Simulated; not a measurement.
# CsHgCl3O6Ag4, a composed functional: a self-consistent calculation at fixed positions

Program: an electronic-structure code (development build), plane waves with its own PAW datasets. The cell is a stack of two films. It was generated, and needn't be a real material.

## Input

Lengths are in Å, energies in eV and positions fractional. Keys for the starting density, mixing and convergence are left out.

```yaml
crystal:
  lattice:
    - [5.930527, -0.038403, 0.003841]
    - [-0.287113, 6.567005, 0.004015]
    - [0.004745, 0.004729, 7.427431]
  atoms:
    - { symbol: Cs, position: [0.623975, 0.806557, 0.159737] }
    - { symbol: Hg, position: [0.175367, 0.324844, 0.141687] }
    - { symbol: Cl, position: [0.670807, 0.33118, 0.131868] }
    - { symbol: Cl, position: [0.132235, 0.07402, 0.386579] }
    - { symbol: Cl, position: [0.157224, 0.57579, 0.39555] }
    - { symbol: O, position: [0.087044, 0.738694, 0.737531] }
    - { symbol: O, position: [0.565035, 0.288613, 0.83195] }
    - { symbol: Ag, position: [0.933502, 0.096045, 0.935208] }
    - { symbol: Ag, position: [0.232343, 0.46338, 0.646686] }
    - { symbol: Ag, position: [0.700735, 0.446157, 0.613494] }
    - { symbol: Ag, position: [0.507761, 0.996498, 0.715758] }
    - { symbol: O, position: [0.259865, 0.107171, 0.594451] }
    - { symbol: O, position: [0.963024, 0.24853, 0.70354] }
    - { symbol: O, position: [0.451528, 0.652968, 0.589687] }
    - { symbol: O, position: [0.751234, 0.866131, 0.862292] }
kpoints:
  mp_grid: { grid: [3, 3, 3], shift: [0.5, 0.0, 0.0] }
magnetization:
  spin_polarized: false
scf:
  occupations: { method: gaussian, width: 0.0318 }
  lower_state_search: "off"
hamiltonian:
  pseudopotentials: { kind: paw }
  xc: { exchange: b88, correlation: pbe }
basis:
  ecutwfc: 420
```

## Result

- Free energy: -56624.7993 eV per cell, -3774.9866 eV per atom (its zero depends on the PAW datasets)
- Energy extrapolated to zero smearing: -56624.7977 eV per cell
- Valence electrons: 162
- k-points at the start of the run: 14
- Spin: not polarised

Electrons near each atom are the smooth valence density's integral over a sphere (radii in Å: Cs 1.40, Hg 1.40, Cl 1.28, O 0.95, Ag 1.40). The spheres may overlap, only waves up to 11 Å⁻¹ are summed, and the values aren't ionic charges.

| Atom | Electrons |
|---|---|
| Cs 1 | 6.79 |
| Hg 2 | 18.63 |
| Cl 3 | 6.15 |
| Cl 4 | 6.43 |
| Cl 5 | 6.47 |
| O 6 | 5.30 |
| O 7 | 5.45 |
| Ag 8 | 18.49 |
| Ag 9 | 18.81 |
| Ag 10 | 18.08 |
| Ag 11 | 18.30 |
| O 12 | 5.64 |
| O 13 | 5.53 |
| O 14 | 5.64 |
| O 15 | 5.62 |

Long-wave Fourier components of the smooth valence density, as its integral over the cell times exp(-iG·r), in electrons:

| h k l | d, Å | Re | Im |
|---|---|---|---|
| 0 0 1 | 7.427 | -6.53 | 43.6 |
| 0 1 0 | 6.565 | -7.03 | -33.8 |
| 1 0 0 | 5.923 | 2.43 | -8.89 |
| 0 1 1 | 4.922 | 24.9 | -5.32 |
| 0 1 -1 | 4.916 | 25.2 | -18.2 |
| 1 0 1 | 4.634 | 4.47 | 2.93 |
| 1 0 -1 | 4.628 | 26.2 | 29.7 |
| 1 -1 0 | 4.512 | 6.59 | 28.1 |
| 1 1 0 | 4.292 | -6.85 | -2.03 |
| 1 -1 1 | 3.856 | 16.4 | 1.72 |
| 1 -1 -1 | 3.856 | 9.84 | 34.2 |
| 1 1 1 | 3.719 | -4.88 | 15.0 |
| 0 0 2 | 3.714 | -16.8 | -40.4 |
| 1 1 -1 | 3.713 | 7.78 | -0.41 |

This state isn't known to be the ground state.
